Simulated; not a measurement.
# H3MgK, BLYP: a self-consistent calculation at fixed positions

Program: an electronic-structure code (development build), plane waves with its own PAW datasets. The cell is strained, with displaced atoms. It was generated, and needn't be a real material.

## Input

Lengths are in Å, energies in eV and positions fractional. Keys for the starting density, mixing and convergence are left out.

```yaml
crystal:
  lattice:
    - [3.947131, 0.067637, 0.020688]
    - [0.067637, 4.137216, 0.035569]
    - [0.020688, 0.035569, 4.120724]
  atoms:
    - { symbol: H, position: [0.962415, 0.562734, 0.521851] }
    - { symbol: H, position: [0.504142, 0.987394, 0.468932] }
    - { symbol: H, position: [0.546432, 0.514371, 0.976066] }
    - { symbol: Mg, position: [0.532323, 0.51983, 0.488817] }
    - { symbol: K, position: [0.995365, 0.962679, 0.000307] }
kpoints:
  mp_grid: { grid: [5, 4, 5], shift: [0.0, 0.5, 0.0] }
magnetization:
  spin_polarized: false
scf:
  occupations: { method: methfessel_paxton, width: 0.0105 }
  lower_state_search: "off"
hamiltonian:
  pseudopotentials: { kind: paw }
  xc: blyp
basis:
  ecutwfc: 420
```

## Result

- Free energy: -3519.2876 eV per cell, -703.8575 eV per atom (its zero depends on the PAW datasets)
- Energy extrapolated to zero smearing: -3519.2876 eV per cell
- Valence electrons: 22
- k-points at the start of the run: 50
- Spin: not polarised

Electrons near each atom are the smooth valence density's integral over a sphere (radii in Å: H 0.66, Mg 1.40, K 1.40). The spheres may overlap, only waves up to 11 Å⁻¹ are summed, and the values aren't ionic charges.

| Atom | Electrons |
|---|---|
| H 1 | 0.71 |
| H 2 | 0.67 |
| H 3 | 0.68 |
| Mg 4 | 9.01 |
| K 5 | 7.87 |

Long-wave Fourier components of the smooth valence density, as its integral over the cell times exp(-iG·r), in electrons:

| h k l | d, Å | Re | Im |
|---|---|---|---|
| 0 1 0 | 4.135 | -2.61 | 3.03 |
| 0 0 1 | 4.120 | -2.55 | -0.48 |
| 1 0 0 | 3.945 | -2.42 | 2.31 |
| 0 1 1 | 2.944 | 11.0 | 0.06 |
| 1 1 0 | 2.903 | 10.5 | -1.22 |
| 0 1 -1 | 2.894 | 10.8 | -0.14 |
| 1 0 1 | 2.864 | 10.9 | -0.65 |
| 1 0 -1 | 2.836 | 10.7 | -1.87 |
| 1 -1 0 | 2.808 | 10.8 | -2.07 |
| 1 1 1 | 2.395 | -0.39 | 2.51 |
| 1 1 -1 | 2.352 | -0.23 | 3.06 |
| 1 -1 -1 | 2.325 | -0.82 | 0.22 |
| 1 -1 1 | 2.316 | -0.76 | -0.37 |
| 0 2 0 | 2.067 | 9.98 | -0.44 |

This state isn't known to be the ground state.
